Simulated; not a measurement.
# Ge4Rh4, a composed functional: a self-consistent calculation at fixed positions

Program: an electronic-structure code (development build), plane waves with its own PAW datasets. The cell is a crystal's, with a point defect. It was generated, and needn't be a real material.

## Input

Lengths are in Å, energies in eV and positions fractional. Keys for the starting density, mixing and convergence are left out.

```yaml
crystal:
  lattice:
    - [5.526605, 0.001113, 0.000364]
    - [0.00072, 3.559639, -0.000367]
    - [0.000387, -0.000604, 5.851754]
  atoms:
    - { symbol: Ge, position: [0.015092, 0.258427, 0.189603] }
    - { symbol: Rh, position: [0.507438, 0.743218, 0.699594] }
    - { symbol: Rh, position: [0.490379, 0.232089, 0.303924] }
    - { symbol: Rh, position: [0.008459, 0.74556, 0.798765] }
    - { symbol: Ge, position: [0.171631, 0.22226, 0.587097] }
    - { symbol: Rh, position: [0.301744, 0.76935, 0.096023] }
    - { symbol: Ge, position: [0.694212, 0.256764, 0.915089] }
    - { symbol: Ge, position: [0.825124, 0.731154, 0.413664] }
kpoints:
  mp_grid: { grid: [3, 5, 3], shift: [0.0, 0.0, 0.5] }
magnetization:
  spin_polarized: false
scf:
  occupations: { method: fermi_dirac }
  lower_state_search: "off"
hamiltonian:
  pseudopotentials: { kind: paw }
  xc: { exchange: { pbe: 0.61, rpbe: 0.39 }, correlation: pbe }
basis:
  ecutwfc: 420
```

## Result

- Free energy: -42811.0076 eV per cell, -5351.3759 eV per atom (its zero depends on the PAW datasets)
- Energy extrapolated to zero smearing: -42810.9158 eV per cell
- Valence electrons: 124
- k-points at the start of the run: 23
- Spin: not polarised

Electrons near each atom are the smooth valence density's integral over a sphere (radii in Å: Ge 1.40, Rh 1.40). The spheres may overlap, only waves up to 11 Å⁻¹ are summed, and the values aren't ionic charges.

| Atom | Electrons |
|---|---|
| Ge 1 | 13.57 |
| Rh 2 | 16.58 |
| Rh 3 | 16.69 |
| Rh 4 | 16.78 |
| Ge 5 | 13.50 |
| Rh 6 | 16.75 |
| Ge 7 | 13.37 |
| Ge 8 | 13.34 |

Long-wave Fourier components of the smooth valence density, as its integral over the cell times exp(-iG·r), in electrons:

| h k l | d, Å | Re | Im |
|---|---|---|---|
| 0 0 1 | 5.852 | 1.21 | 0.72 |
| 1 0 0 | 5.527 | 0.00 | -4.41 |
| 1 0 1 | 4.018 | -2.90 | 0.72 |
| 1 0 -1 | 4.018 | 4.60 | -4.33 |
| 0 1 0 | 3.560 | 1.55 | 3.30 |
| 0 1 -1 | 3.041 | 18.5 | 1.15 |
| 0 1 1 | 3.041 | -19.1 | -0.59 |
| 1 1 0 | 2.993 | -0.83 | -3.29 |
| 1 -1 0 | 2.992 | -2.26 | -4.97 |
| 0 0 2 | 2.926 | -15.1 | -1.72 |
| 2 0 0 | 2.763 | 13.3 | -2.74 |
| 1 1 -1 | 2.665 | 26.5 | -2.68 |
| 1 1 1 | 2.665 | 29.3 | 3.53 |
| 1 -1 1 | 2.664 | -30.6 | 3.11 |

This state isn't known to be the ground state.
